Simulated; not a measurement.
# Br8Tl2PdHg2, r2SCAN: a self-consistent calculation at fixed positions

Program: an electronic-structure code (development build), plane waves with its own PAW datasets. The cell is a known structure type with other elements put in, then strained and with its atoms displaced. It was generated, and needn't be a real material.

## Input

Lengths are in Å, energies in eV and positions fractional. Keys for the starting density, mixing and convergence are left out.

```yaml
crystal:
  lattice:
    - [5.885963, 3.486396, 0.000258]
    - [5.886629, -3.487521, -0.000597]
    - [3.344435, -0.00149, -9.53815]
  atoms:
    - { symbol: Br, position: [0.915193, 0.916581, 0.695303] }
    - { symbol: Br, position: [0.086983, 0.071041, 0.30767] }
    - { symbol: Tl, position: [0.403499, 0.391913, 0.83468] }
    - { symbol: Tl, position: [0.608135, 0.596861, 0.165758] }
    - { symbol: Pd, position: [0.998117, 0.996268, 0.003896] }
    - { symbol: Br, position: [0.353712, 0.348757, 0.496374] }
    - { symbol: Br, position: [0.658287, 0.648488, 0.501811] }
    - { symbol: Hg, position: [0.13725, 0.138669, 0.595927] }
    - { symbol: Hg, position: [0.863887, 0.865451, 0.398196] }
    - { symbol: Br, position: [0.906613, 0.371555, 0.87404] }
    - { symbol: Br, position: [0.626621, 0.103377, 0.125511] }
    - { symbol: Br, position: [0.101481, 0.627265, 0.133065] }
    - { symbol: Br, position: [0.376408, 0.894453, 0.871563] }
kpoints:
  mp_grid: { grid: [3, 3, 2], shift: [0.0, 0.0, 0.5] }
magnetization:
  spin_polarized: false
scf:
  occupations: { method: fermi_dirac }
  lower_state_search: "off"
hamiltonian:
  pseudopotentials: { kind: paw }
  xc: r2scan
basis:
  ecutwfc: 500
```

## Result

- Free energy: -79909.9292 eV per cell, -6146.9176 eV per atom (its zero depends on the PAW datasets)
- Energy extrapolated to zero smearing: -79909.9292 eV per cell
- Valence electrons: 140
- k-points at the start of the run: 9
- Spin: not polarised

Electrons near each atom are the smooth valence density's integral over a sphere (radii in Å: Br 1.40, Tl 1.40, Pd 1.40, Hg 1.40). The spheres may overlap, only waves up to 11 Å⁻¹ are summed, and the values aren't ionic charges.

| Atom | Electrons |
|---|---|
| Br 1 | 6.09 |
| Br 2 | 6.15 |
| Tl 3 | 11.11 |
| Tl 4 | 11.11 |
| Pd 5 | 17.54 |
| Br 6 | 6.15 |
| Br 7 | 6.17 |
| Hg 8 | 18.57 |
| Hg 9 | 18.65 |
| Br 10 | 6.16 |
| Br 11 | 6.19 |
| Br 12 | 6.19 |
| Br 13 | 6.14 |

Long-wave Fourier components of the smooth valence density, as its integral over the cell times exp(-iG·r), in electrons:

| h k l | d, Å | Re | Im |
|---|---|---|---|
| 0 0 1 | 9.538 | -0.88 | -1.13 |
| 0 1 0 | 5.907 | 25.9 | -0.14 |
| 1 0 0 | 5.906 | 25.9 | 0.75 |
| 1 1 1 | 5.688 | 31.6 | -0.34 |
| 1 1 0 | 5.555 | 15.6 | 0.95 |
| 0 1 1 | 5.472 | 14.7 | -0.08 |
| 1 0 1 | 5.470 | 14.2 | -0.47 |
| 0 0 2 | 4.769 | 17.4 | -0.04 |
| 1 0 -1 | 4.668 | -27.0 | 1.76 |
| 0 1 -1 | 4.667 | -27.3 | 0.82 |
| 1 1 2 | 4.411 | -17.9 | -1.15 |
| 1 1 -1 | 4.230 | 11.6 | 1.54 |
| 0 1 2 | 4.078 | 8.02 | -0.77 |
| 1 0 2 | 4.077 | 8.37 | -1.05 |

This state isn't known to be the ground state.
